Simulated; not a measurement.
# YRuZnB2, a composed functional: a self-consistent calculation at fixed positions

Program: an electronic-structure code (development build), plane waves with its own PAW datasets. The cell is a crystal's, with a point defect. It was generated, and needn't be a real material.

## Input

Lengths are in Å, energies in eV and positions fractional. Keys for the starting density, mixing and convergence are left out.

```yaml
crystal:
  lattice:
    - [0.022239, 3.827615, -0.022964]
    - [3.890136, 0.022239, 0.040019]
    - [1.910267, 1.951278, -4.52841]
  atoms:
    - { symbol: "Y", position: [0.078552, 0.021794, 0.974997] }
    - { symbol: Ru, position: [0.799204, 0.220168, 0.472664] }
    - { symbol: Zn, position: [0.179644, 0.816369, 0.514454] }
    - { symbol: B, position: [0.413339, 0.329852, 0.225832] }
    - { symbol: B, position: [0.618462, 0.560466, 0.786775] }
kpoints:
  mp_grid: { grid: [3, 3, 3], shift: [0, 0, 0] }
magnetization:
  spin_polarized: false
scf:
  occupations: { method: fermi_dirac }
hamiltonian:
  pseudopotentials: { kind: paw }
  xc: { exchange: pbe, correlation: pbe, exx: { coeff: 0.111 } }
basis:
  ecutwfc: 420
```

## Result

The hybrid ran on the mesh above. Its free energy and density were then corrected to a 5×5×4 mesh, by adding the change that a PBE run showed between the two meshes.

- Free energy: -13358.5992 eV per cell, -2671.7198 eV per atom (its zero depends on the PAW datasets)
- Valence electrons: 45
- k-points at the start of the run: 14
- Spin: not polarised

Electrons near each atom are the smooth valence density's integral over a sphere (radii in Å: Y 1.40, Ru 1.40, Zn 1.40, B 1.15). The spheres may overlap, only waves up to 11 Å⁻¹ are summed, and the values aren't ionic charges.

| Atom | Electrons |
|---|---|
| Y 1 | 9.02 |
| Ru 2 | 15.56 |
| Zn 3 | 12.24 |
| B 4 | 2.86 |
| B 5 | 2.69 |

Long-wave Fourier components of the smooth valence density, as its integral over the cell times exp(-iG·r), in electrons:

| h k l | d, Å | Re | Im |
|---|---|---|---|
| 0 0 1 | 4.536 | -14.2 | -0.09 |
| 0 1 0 | 3.602 | 9.67 | -4.37 |
| 0 1 1 | 3.548 | -4.79 | 1.63 |
| 1 0 1 | 3.542 | -1.31 | -4.12 |
| 1 0 0 | 3.511 | 10.0 | -0.45 |
| 1 1 1 | 2.744 | -10.4 | -1.56 |
| 1 -1 0 | 2.712 | -6.47 | -4.42 |
| 0 1 -1 | 2.411 | 2.08 | -0.22 |
| 1 0 2 | 2.387 | 6.31 | -0.45 |
| 0 1 2 | 2.364 | 12.3 | 0.52 |
| 1 0 -1 | 2.359 | -3.39 | -2.60 |
| 1 1 0 | 2.354 | 17.9 | -2.82 |
| 1 -1 1 | 2.352 | 16.0 | 1.77 |
| 1 1 2 | 2.342 | 18.1 | -0.64 |

This state isn't known to be the ground state.
